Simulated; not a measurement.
# WH4, a composed functional: a self-consistent calculation at fixed positions

Program: an electronic-structure code (development build), plane waves with its own PAW datasets. The system is an isolated atom, molecule or cluster in a periodic box.

## Input

Lengths are in Å, energies in eV and positions fractional. Keys for the starting density, mixing and convergence are left out.

```yaml
crystal:
  lattice:
    - [13.540465, 0.0, 0.0]
    - [0.0, 14.420991, 0.0]
    - [0.0, 0.0, 13.398845]
  atoms:
    - { symbol: W, position: [0.504892321, 0.503264397, 0.497463695] }
    - { symbol: H, position: [0.418692458, 0.420331808, 0.423489761] }
    - { symbol: H, position: [0.560213828, 0.393127676, 0.573489477] }
    - { symbol: H, position: [0.581307542, 0.587567512, 0.576882135] }
    - { symbol: H, position: [0.446619816, 0.606872324, 0.423117865] }
kpoints:
  mp_grid: { grid: [1, 1, 1], shift: [0.0, 0.0, 0.0] }
magnetization:
  spin_polarized: false
scf:
  occupations: { method: fermi_dirac }
  lower_state_search: "off"
hamiltonian:
  pseudopotentials: { kind: paw }
  xc: { exchange: r2scan, correlation: pbe }
basis:
  ecutwfc: 500
```

## Result

- Free energy: -10448.5166 eV per cell, -2089.7033 eV per atom (its zero depends on the PAW datasets)
- Energy extrapolated to zero smearing: -10448.4840 eV per cell
- Valence electrons: 18
- k-points at the start of the run: 1
- Spin: not polarised

Electrons near each atom are the smooth valence density's integral over a sphere (radii in Å: W 1.40, H 0.66). The spheres may overlap, only waves up to 11 Å⁻¹ are summed, and the values aren't ionic charges.

| Atom | Electrons |
|---|---|
| W 1 | 11.57 |
| H 2 | 0.63 |
| H 3 | 0.60 |
| H 4 | 0.64 |
| H 5 | 0.62 |

Long-wave Fourier components of the smooth valence density, as its integral over the cell times exp(-iG·r), in electrons:

| h k l | d, Å | Re | Im |
|---|---|---|---|
| 0 1 0 | 14.421 | -16.7 | 0.30 |
| 1 0 0 | 13.540 | -17.0 | 0.41 |
| 0 0 1 | 13.399 | -16.9 | -0.21 |
| 1 1 0 | 9.871 | 15.7 | -0.67 |
| 1 -1 0 | 9.871 | 15.8 | -0.07 |
| 0 1 1 | 9.816 | 15.8 | -0.06 |
| 0 1 -1 | 9.816 | 15.6 | -0.49 |
| 1 0 1 | 9.524 | 15.1 | -0.18 |
| 1 0 -1 | 9.524 | 16.8 | -0.60 |
| 1 1 1 | 7.947 | -14.2 | 0.42 |
| 1 1 -1 | 7.947 | -15.3 | 0.85 |
| 1 -1 1 | 7.947 | -14.1 | -0.12 |
| 1 -1 -1 | 7.947 | -15.7 | 0.29 |
| 0 2 0 | 7.210 | 13.3 | -0.52 |

This state isn't known to be the ground state.
